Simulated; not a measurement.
# B4N4, PBE: a self-consistent calculation at fixed positions

Program: an electronic-structure code (development build), plane waves with its own PAW datasets. The cell is strained, with displaced atoms. It was generated, and needn't be a real material.

## Input

Lengths are in Å, energies in eV and positions fractional. Keys for the starting density, mixing and convergence are left out.

```yaml
crystal:
  lattice:
    - [3.749631, 2.109272, -0.009848]
    - [-1.280539, 2.16238, -0.04072]
    - [2.556084, -0.127772, 6.698269]
  atoms:
    - { symbol: B, position: [0.260617, 0.745159, 0.501993] }
    - { symbol: B, position: [0.759712, 0.275861, 0.505805] }
    - { symbol: B, position: [0.193183, 0.473099, 0.985322] }
    - { symbol: B, position: [0.665096, 0.988579, 0.989784] }
    - { symbol: "N", position: [0.006509, 0.002237, 0.996343] }
    - { symbol: "N", position: [0.53744, 0.505268, 0.999336] }
    - { symbol: "N", position: [0.41092, 0.268894, 0.497065] }
    - { symbol: "N", position: [0.9413, 0.755559, 0.503202] }
kpoints:
  mp_grid: { grid: [5, 7, 3], shift: [0.0, 0.5, 0.5] }
magnetization:
  spin_polarized: false
scf:
  occupations: { method: fermi_dirac }
  lower_state_search: "off"
hamiltonian:
  pseudopotentials: { kind: paw }
  xc: pbe
basis:
  ecutwfc: 420
```

## Result

- Free energy: -2168.2297 eV per cell, -271.0287 eV per atom (its zero depends on the PAW datasets)
- Energy extrapolated to zero smearing: -2168.2297 eV per cell
- Valence electrons: 32
- k-points at the start of the run: 53
- Spin: not polarised

Electrons near each atom are the smooth valence density's integral over a sphere (radii in Å: B 1.15, N 1.02). The spheres may overlap, only waves up to 11 Å⁻¹ are summed, and the values aren't ionic charges.

| Atom | Electrons |
|---|---|
| B 1 | 4.97 |
| B 2 | 4.15 |
| B 3 | 4.18 |
| B 4 | 4.90 |
| N 5 | 5.44 |
| N 6 | 5.63 |
| N 7 | 5.54 |
| N 8 | 5.55 |

Long-wave Fourier components of the smooth valence density, as its integral over the cell times exp(-iG·r), in electrons:

| h k l | d, Å | Re | Im |
|---|---|---|---|
| 0 0 1 | 6.680 | -0.01 | 0.62 |
| 1 0 0 | 4.100 | 0.21 | -0.06 |
| 1 0 1 | 4.088 | -0.55 | 1.65 |
| 0 0 2 | 3.340 | 20.8 | 0.49 |
| 1 0 -1 | 3.102 | -0.37 | 1.03 |
| 1 0 2 | 3.086 | 0.41 | -0.15 |
| 0 1 -1 | 2.483 | 0.55 | -0.14 |
| 0 1 0 | 2.454 | -0.45 | 0.04 |
| 1 0 -2 | 2.275 | -0.03 | 0.08 |
| 1 0 3 | 2.265 | -0.47 | 1.36 |
| 0 0 3 | 2.227 | -0.04 | 0.69 |
| 0 1 -2 | 2.219 | -0.56 | -0.01 |
| 1 -1 1 | 2.190 | 3.25 | 4.98 |
| 0 1 1 | 2.158 | 0.29 | -0.05 |

This state isn't known to be the ground state.
